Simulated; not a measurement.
# Sb4As2S4, r2SCAN: a self-consistent calculation at fixed positions

Program: an electronic-structure code (development build), plane waves with its own PAW datasets. The cell is strained, with displaced atoms. It was generated, and needn't be a real material.

## Input

Lengths are in Å, energies in eV and positions fractional. Keys for the starting density, mixing and convergence are left out.

```yaml
crystal:
  lattice:
    - [0.008496, 3.957773, 0.010733]
    - [5.355319, -1.967351, -0.018815]
    - [-0.014512, 1.948158, -11.217482]
  atoms:
    - { symbol: Sb, position: [0.956055, 0.718905, 0.837398] }
    - { symbol: Sb, position: [0.052073, 0.271704, 0.17634] }
    - { symbol: Sb, position: [0.776101, 0.219187, 0.606128] }
    - { symbol: Sb, position: [0.222926, 0.796002, 0.397462] }
    - { symbol: As, position: [0.39686, 0.764536, 0.985316] }
    - { symbol: As, position: [0.637868, 0.259069, 0.00782] }
    - { symbol: S, position: [0.188097, 0.182751, 0.768104] }
    - { symbol: S, position: [0.770041, 0.809329, 0.2461] }
    - { symbol: S, position: [0.564463, 0.774785, 0.588211] }
    - { symbol: S, position: [0.427786, 0.249863, 0.39752] }
kpoints:
  mp_grid: { grid: [5, 4, 2], shift: [0.5, 0.0, 0.0] }
magnetization:
  spin_polarized: false
scf:
  occupations: { method: fermi_dirac, width: 0.0897 }
  lower_state_search: "off"
hamiltonian:
  pseudopotentials: { kind: paw }
  xc: r2scan
basis:
  ecutwfc: 500
```

## Result

- Free energy: -39350.1510 eV per cell, -3935.0151 eV per atom (its zero depends on the PAW datasets)
- Energy extrapolated to zero smearing: -39350.1470 eV per cell
- Valence electrons: 114
- k-points at the start of the run: 22
- Spin: not polarised

Electrons near each atom are the smooth valence density's integral over a sphere (radii in Å: Sb 1.40, As 1.40, S 1.32). The spheres may overlap, only waves up to 11 Å⁻¹ are summed, and the values aren't ionic charges.

| Atom | Electrons |
|---|---|
| Sb 1 | 13.06 |
| Sb 2 | 12.94 |
| Sb 3 | 12.92 |
| Sb 4 | 12.98 |
| As 5 | 14.02 |
| As 6 | 13.92 |
| S 7 | 5.26 |
| S 8 | 5.33 |
| S 9 | 5.33 |
| S 10 | 5.29 |

Long-wave Fourier components of the smooth valence density, as its integral over the cell times exp(-iG·r), in electrons:

| h k l | d, Å | Re | Im |
|---|---|---|---|
| 0 0 1 | 11.223 | 11.5 | -0.18 |
| 0 0 2 | 5.611 | 13.3 | 3.27 |
| 0 1 0 | 5.359 | 6.45 | -0.39 |
| 0 1 1 | 4.838 | -11.4 | -0.18 |
| 0 1 -1 | 4.835 | -1.11 | 0.70 |
| 0 1 2 | 3.877 | -31.6 | 2.47 |
| 0 1 -2 | 3.874 | 33.6 | 1.95 |
| 0 0 3 | 3.741 | 9.76 | 4.16 |
| 1 0 0 | 3.671 | 2.11 | 1.38 |
| 1 0 1 | 3.665 | -15.7 | 1.99 |
| 1 -1 0 | 3.661 | -22.4 | 0.41 |
| 1 -1 1 | 3.655 | 7.83 | -1.94 |
| 1 0 -1 | 3.336 | 6.53 | 1.34 |
| 1 -1 -1 | 3.329 | -9.66 | 2.14 |

This state isn't known to be the ground state.
